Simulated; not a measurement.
# Sn8Pd2, LDA: a self-consistent calculation at fixed positions

Program: an electronic-structure code (development build), plane waves with its own PAW datasets. The cell matches entry 1536196 of the Crystallography Open Database, at 1.027 times its volume per atom.

## Input

Lengths are in Å, energies in eV and positions fractional. Keys for the starting density, mixing and convergence are left out.

```yaml
crystal:
  lattice:
    - [3.25000026, 5.77439232, 0.0]
    - [3.25000026, -5.77439232, 0.0]
    - [0.0, 0.0, -6.44641994]
  atoms:
    - { symbol: Sn, position: [0.45454, 0.20792, 0.9199] }
    - { symbol: Sn, position: [0.04546, 0.29208, 0.9199] }
    - { symbol: Sn, position: [0.70792, 0.95454, 0.5801] }
    - { symbol: Sn, position: [0.79208, 0.54546, 0.5801] }
    - { symbol: Sn, position: [0.54546, 0.79208, 0.0801] }
    - { symbol: Sn, position: [0.95454, 0.70792, 0.0801] }
    - { symbol: Sn, position: [0.29208, 0.04546, 0.4199] }
    - { symbol: Sn, position: [0.20792, 0.45454, 0.4199] }
    - { symbol: Pd, position: [0.25, 0.75, 0.75] }
    - { symbol: Pd, position: [0.75, 0.25, 0.25] }
kpoints:
  mp_grid: { grid: [3, 3, 3], shift: [0.0, 0.0, 0.5] }
magnetization:
  spin_polarized: false
scf:
  occupations: { method: fermi_dirac, width: 0.0158 }
  lower_state_search: "off"
hamiltonian:
  pseudopotentials: { kind: paw }
  xc: lda
basis:
  ecutwfc: 420
```

## Result

- Free energy: -60727.7745 eV per cell, -6072.7775 eV per atom (its zero depends on the PAW datasets)
- Energy extrapolated to zero smearing: -60727.7700 eV per cell
- Valence electrons: 148
- k-points at the start of the run: 8
- Spin: not polarised

Electrons near each atom are the smooth valence density's integral over a sphere (radii in Å: Sn 1.40, Pd 1.40). The spheres may overlap, only waves up to 11 Å⁻¹ are summed, and the values aren't ionic charges.

| Atom | Electrons |
|---|---|
| Sn 1 | 12.22 |
| Sn 2 | 12.22 |
| Sn 3 | 12.22 |
| Sn 4 | 12.22 |
| Sn 5 | 12.22 |
| Sn 6 | 12.22 |
| Sn 7 | 12.22 |
| Sn 8 | 12.22 |
| Pd 9 | 17.39 |
| Pd 10 | 17.39 |

Long-wave Fourier components of the smooth valence density, as its integral over the cell times exp(-iG·r), in electrons:

| h k l | d, Å | Re | Im |
|---|---|---|---|
| 1 -1 0 | 5.774 | -29.7 | 0.00 |
| 0 1 1 | 4.255 | -15.1 | 0.00 |
| 0 1 -1 | 4.255 | 15.1 | 0.00 |
| 1 0 1 | 4.255 | 15.1 | 0.00 |
| 1 0 -1 | 4.255 | -15.1 | 0.00 |
| 1 1 0 | 3.250 | -11.6 | 0.00 |
| 0 0 2 | 3.223 | 12.3 | 0.00 |
| 1 -2 1 | 2.946 | -33.9 | 0.00 |
| 1 -2 -1 | 2.946 | 33.9 | 0.00 |
| 2 -1 1 | 2.946 | -33.9 | 0.00 |
| 2 -1 -1 | 2.946 | 33.9 | 0.00 |
| 2 -2 0 | 2.887 | -40.3 | 0.00 |
| 0 2 0 | 2.832 | -22.8 | 0.00 |
| 2 0 0 | 2.832 | -22.8 | 0.00 |

This state isn't known to be the ground state.
